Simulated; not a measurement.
# IrCr3N, a composed functional: a self-consistent calculation at fixed positions

Program: an electronic-structure code (development build), plane waves with its own PAW datasets. The cell is a known structure type with other elements put in, at an estimated volume. It was generated, and needn't be a real material.

## Input

Lengths are in Å, energies in eV and positions fractional. Keys for the starting density, mixing and convergence are left out.

```yaml
crystal:
  lattice:
    - [3.826942, 0.0, 0.0]
    - [0.0, 3.826942, 0.0]
    - [0.0, 0.0, 3.826942]
  atoms:
    - { symbol: Ir, position: [0.0, 0.0, 0.0], spin: 1.0 }
    - { symbol: Cr, position: [0.0, 0.5, 0.5], spin: 3.0 }
    - { symbol: Cr, position: [0.5, 0.0, 0.5], spin: 3.0 }
    - { symbol: Cr, position: [0.5, 0.5, 0.0], spin: 3.0 }
    - { symbol: "N", position: [0.5, 0.5, 0.5] }
kpoints:
  mp_grid: { grid: [5, 5, 5], shift: [0, 0, 0] }
magnetization:
  spin_polarized: true
scf:
  occupations: { method: fermi_dirac }
hamiltonian:
  pseudopotentials: { kind: paw }
  xc:
    exchange: pbe
    correlation: pbe
    exx: { coeff: 0.397, omega: 0.201 }
basis:
  ecutwfc: 420
```

## Result

- Free energy: -22452.0639 eV per cell, -4490.4128 eV per atom (its zero depends on the PAW datasets)
- Energy extrapolated to zero smearing: -22452.0371 eV per cell
- Valence electrons: 64
- k-points at the start of the run: 10
- Spin: collinear
- Total spin moment of the cell: about 3.7 μB

Electrons near each atom are the smooth valence density's integral over a sphere (radii in Å: Ir 1.40, Cr 1.40, N 1.02). The spheres may overlap, only waves up to 11 Å⁻¹ are summed, and the values aren't ionic charges. The spin moments are the program's own, from other spheres that don't overlap.

| Atom | Electrons | Spin moment, μB |
|---|---|---|
| Ir 1 | 16.26 | 0.00 |
| Cr 2 | 14.15 | -2.54 |
| Cr 3 | 14.14 | 2.64 |
| Cr 4 | 14.14 | 2.64 |
| N 5 | 5.50 | 0.01 |

Long-wave Fourier components of the smooth valence density, as the integral over the cell of the density times exp(-iG·r), in electrons:

| h k l | d, Å | Re | Im |
|---|---|---|---|
| 0 0 1 | 3.827 | -2.56 | 0.00 |
| 0 1 0 | 3.827 | -2.56 | 0.00 |
| 1 0 0 | 3.827 | -2.51 | 0.00 |
| 0 1 1 | 2.706 | 3.34 | 0.00 |
| 0 1 -1 | 2.706 | 3.34 | 0.00 |
| 1 0 1 | 2.706 | 3.40 | 0.00 |
| 1 0 -1 | 2.706 | 3.40 | 0.00 |
| 1 1 0 | 2.706 | 3.40 | 0.00 |
| 1 -1 0 | 2.706 | 3.40 | 0.00 |
| 1 1 1 | 2.209 | 26.2 | 0.00 |
| 1 1 -1 | 2.209 | 26.2 | 0.00 |
| 1 -1 1 | 2.209 | 26.2 | 0.00 |
| 1 -1 -1 | 2.209 | 26.2 | 0.00 |
| 0 0 2 | 1.913 | 26.2 | 0.00 |

This state isn't known to be the ground state. A hybrid can settle in a wrong state on a partly filled d or f shell, so these values are doubtful.
